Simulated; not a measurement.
# Mo2Ta2Pd2, r2SCAN: a self-consistent calculation at fixed positions

Program: an electronic-structure code (development build), plane waves with its own PAW datasets. The cell is disordered. It was generated, and needn't be a real material.

## Input

Lengths are in Å, energies in eV and positions fractional. Keys for the starting density, mixing and convergence are left out.

```yaml
crystal:
  lattice:
    - [4.352424, -0.084495, 0.581292]
    - [0.399845, 4.941932, 0.055708]
    - [0.380696, 0.347895, 4.474589]
  atoms:
    - { symbol: Mo, position: [0.548283, 0.450518, 0.026867] }
    - { symbol: Mo, position: [0.293033, 0.613252, 0.543906] }
    - { symbol: Ta, position: [0.858165, 0.301945, 0.4685] }
    - { symbol: Ta, position: [0.822324, 0.822661, 0.241791] }
    - { symbol: Pd, position: [0.560056, 0.91791, 0.790653] }
    - { symbol: Pd, position: [0.115497, 0.21213, 0.922914] }
kpoints:
  mp_grid: { grid: [4, 4, 4], shift: [0.0, 0.5, 0.5] }
magnetization:
  spin_polarized: false
scf:
  occupations: { method: fermi_dirac }
  lower_state_search: "off"
hamiltonian:
  pseudopotentials: { kind: paw }
  xc: r2scan
basis:
  ecutwfc: 500
```

## Result

- Free energy: -43790.4232 eV per cell, -7298.4039 eV per atom (its zero depends on the PAW datasets)
- Energy extrapolated to zero smearing: -43790.3565 eV per cell
- Valence electrons: 90
- k-points at the start of the run: 32
- Spin: not polarised

Electrons near each atom are the smooth valence density's integral over a sphere (radii in Å: Mo 1.40, Ta 1.40, Pd 1.40). The spheres may overlap, only waves up to 11 Å⁻¹ are summed, and the values aren't ionic charges.

| Atom | Electrons |
|---|---|
| Mo 1 | 13.15 |
| Mo 2 | 13.11 |
| Ta 3 | 11.71 |
| Ta 4 | 11.62 |
| Pd 5 | 18.02 |
| Pd 6 | 18.06 |

Long-wave Fourier components of the smooth valence density, as its integral over the cell times exp(-iG·r), in electrons:

| h k l | d, Å | Re | Im |
|---|---|---|---|
| 0 1 0 | 4.931 | -1.04 | -3.92 |
| 0 0 1 | 4.385 | 8.09 | 10.7 |
| 1 0 0 | 4.286 | -5.52 | 4.24 |
| 1 0 1 | 3.447 | 5.13 | -11.6 |
| 0 1 1 | 3.422 | 9.35 | -1.21 |
| 1 1 0 | 3.307 | -3.25 | -8.47 |
| 1 -1 0 | 3.168 | 6.04 | 21.5 |
| 0 1 -1 | 3.148 | 3.08 | -18.2 |
| 1 1 1 | 2.969 | -0.70 | -17.7 |
| 1 0 -1 | 2.787 | -11.7 | 7.76 |
| 1 -1 1 | 2.700 | 7.10 | -13.1 |
| 0 2 0 | 2.466 | -4.69 | 8.34 |
| 1 -1 -1 | 2.453 | 29.3 | 4.14 |
| 1 1 -1 | 2.401 | -15.0 | 1.61 |

This state isn't known to be the ground state.
